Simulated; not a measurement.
# Fe2Ni4S8, a composed functional: a self-consistent calculation at fixed positions

Program: an electronic-structure code (development build), plane waves with its own PAW datasets. The cell is strained, with displaced atoms. It was generated, and needn't be a real material.

## Input

Lengths are in Å, energies in eV and positions fractional. Keys for the starting density, mixing and convergence are left out.

```yaml
crystal:
  lattice:
    - [-0.01015, 4.815712, 4.795248]
    - [4.660066, 0.040134, 4.744964]
    - [4.675996, 4.781358, 0.024204]
  atoms:
    - { symbol: Fe, position: [0.096332, 0.142816, 0.158997] }
    - { symbol: Fe, position: [0.8915, 0.868842, 0.897403] }
    - { symbol: Ni, position: [0.52299, 0.496551, 0.469693] }
    - { symbol: Ni, position: [0.009622, 0.464253, 0.483998] }
    - { symbol: Ni, position: [0.508678, 0.519995, 0.998823] }
    - { symbol: Ni, position: [0.487941, 0.014187, 0.481153] }
    - { symbol: S, position: [0.280776, 0.280948, 0.278373] }
    - { symbol: S, position: [0.288328, 0.676097, 0.768878] }
    - { symbol: S, position: [0.259196, 0.280819, 0.672773] }
    - { symbol: S, position: [0.718985, 0.326024, 0.754386] }
    - { symbol: S, position: [0.707477, 0.251135, 0.297366] }
    - { symbol: S, position: [0.727081, 0.73958, 0.74172] }
    - { symbol: S, position: [0.258678, 0.72894, 0.224994] }
    - { symbol: S, position: [0.738181, 0.707017, 0.294031] }
kpoints:
  mp_grid: { grid: [3, 4, 4], shift: [0.5, 0.5, 0.0] }
magnetization:
  spin_polarized: false
scf:
  occupations: { method: fermi_dirac }
  lower_state_search: "off"
hamiltonian:
  pseudopotentials: { kind: paw }
  xc: { exchange: { rpbe: 0.68, pbe: 0.32 }, correlation: pbe }
basis:
  ecutwfc: 420
```

## Result

- Free energy: -39573.6856 eV per cell, -2826.6918 eV per atom (its zero depends on the PAW datasets)
- Energy extrapolated to zero smearing: -39573.5045 eV per cell
- Valence electrons: 152
- k-points at the start of the run: 24
- Spin: not polarised

Electrons near each atom are the smooth valence density's integral over a sphere (radii in Å: Fe 1.40, Ni 1.38, S 1.32). The spheres may overlap, only waves up to 11 Å⁻¹ are summed, and the values aren't ionic charges.

| Atom | Electrons |
|---|---|
| Fe 1 | 15.59 |
| Fe 2 | 15.67 |
| Ni 3 | 18.64 |
| Ni 4 | 18.81 |
| Ni 5 | 18.88 |
| Ni 6 | 18.43 |
| S 7 | 6.13 |
| S 8 | 5.49 |
| S 9 | 5.55 |
| S 10 | 5.66 |
| S 11 | 5.83 |
| S 12 | 5.43 |
| S 13 | 5.55 |
| S 14 | 5.71 |

Long-wave Fourier components of the smooth valence density, as its integral over the cell times exp(-iG·r), in electrons:

| h k l | d, Å | Re | Im |
|---|---|---|---|
| 1 0 0 | 5.504 | -15.3 | 1.83 |
| 1 1 1 | 5.489 | 18.8 | 4.87 |
| 0 0 1 | 5.453 | -17.5 | -10.0 |
| 0 1 0 | 5.428 | -21.7 | -4.02 |
| 1 0 1 | 4.778 | 2.31 | 2.37 |
| 1 1 0 | 4.758 | 2.04 | -5.64 |
| 0 1 1 | 4.673 | -4.17 | 11.7 |
| 2 1 1 | 3.398 | -24.5 | 3.87 |
| 0 1 -1 | 3.345 | 24.8 | 12.0 |
| 1 0 -1 | 3.343 | 23.5 | 2.56 |
| 1 1 2 | 3.343 | -23.1 | 2.55 |
| 1 -1 0 | 3.339 | 25.4 | 1.90 |
| 1 2 1 | 3.325 | -22.6 | -0.80 |
| 2 0 1 | 2.887 | -35.4 | -1.74 |

This state isn't known to be the ground state.
